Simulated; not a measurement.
# Ta2Te6Fe2, a composed functional: a self-consistent calculation at fixed positions

Program: an electronic-structure code (development build), plane waves with its own PAW datasets. The cell is a slab in vacuum. It was generated, and needn't be a real material.

## Input

Lengths are in Å, energies in eV and positions fractional. Keys for the starting density, mixing and convergence are left out.

```yaml
crystal:
  lattice:
    - [3.778311, 0.0, 0.0]
    - [0.04374, -7.495052, 0.0]
    - [0.0, 0.0, 25.03486044]
  atoms:
    - { symbol: Ta, position: [0.280739, 0.25781, 0.4321366] }
    - { symbol: Ta, position: [0.779389, 0.323891, 0.58549824] }
    - { symbol: Te, position: [0.383009, 0.828594, 0.3824806] }
    - { symbol: Te, position: [0.71158, 0.672928, 0.62275213] }
    - { symbol: Te, position: [0.955295, 0.413511, 0.36527769] }
    - { symbol: Te, position: [0.282018, 0.163792, 0.65115378] }
    - { symbol: Te, position: [0.359227, 0.513122, 0.49814504] }
    - { symbol: Te, position: [0.895099, 0.042287, 0.51553947] }
    - { symbol: Fe, position: [0.8487, 0.104404, 0.33952656] }
    - { symbol: Fe, position: [0.197419, 0.467129, 0.66047344] }
kpoints:
  mp_grid: { grid: [5, 3, 1], shift: [0.0, 0.0, 0.0] }
magnetization:
  spin_polarized: false
scf:
  occupations: { method: fermi_dirac }
  lower_state_search: "off"
hamiltonian:
  pseudopotentials: { kind: paw }
  xc:
    exchange: { pbe: { weight: 1.0, kappa: 0.497, mu: 0.1387 } }
    correlation: pbesol
efield:
  axis: 3
  dipole_correction: true
  amplitude: -0.256
basis:
  ecutwfc: 420
```

## Result

- Free energy: -70014.2637 eV per cell, -7001.4264 eV per atom (its zero depends on the PAW datasets)
- Energy extrapolated to zero smearing: -70013.9887 eV per cell
- Valence electrons: 154
- k-points at the start of the run: 8
- Spin: not polarised

Electrons near each atom are the smooth valence density's integral over a sphere (radii in Å: Ta 1.40, Te 1.40, Fe 1.40). The spheres may overlap, only waves up to 11 Å⁻¹ are summed, and the values aren't ionic charges.

| Atom | Electrons |
|---|---|
| Ta 1 | 11.18 |
| Ta 2 | 11.04 |
| Te 3 | 13.90 |
| Te 4 | 14.12 |
| Te 5 | 14.35 |
| Te 6 | 14.29 |
| Te 7 | 14.17 |
| Te 8 | 14.05 |
| Fe 9 | 15.20 |
| Fe 10 | 15.73 |

Long-wave Fourier components of the smooth valence density, as the integral over the cell of the density times exp(-iG·r), in electrons:

| h k l | d, Å | Re | Im |
|---|---|---|---|
| 0 0 1 | 25.035 | -114 | 4.10 |
| 0 0 2 | 12.517 | 26.2 | -3.60 |
| 0 0 3 | 8.345 | 43.5 | -0.84 |
| 0 1 0 | 7.495 | -13.7 | -30.7 |
| 0 1 1 | 7.180 | 10.4 | 4.36 |
| 0 1 -1 | 7.180 | 10.5 | 38.8 |
| 0 1 2 | 6.430 | -2.42 | 16.0 |
| 0 1 -2 | 6.430 | -2.77 | -21.8 |
| 0 0 4 | 6.259 | -51.1 | 4.03 |
| 0 1 3 | 5.576 | -5.24 | -12.6 |
| 0 1 -3 | 5.576 | -4.74 | -4.11 |
| 0 0 5 | 5.007 | 7.12 | -1.94 |
| 0 1 4 | 4.804 | 8.38 | -9.05 |
| 0 1 -4 | 4.804 | 7.76 | 17.0 |

This state isn't known to be the ground state. Spin polarisation was switched off, and a magnetic state may lie much lower.
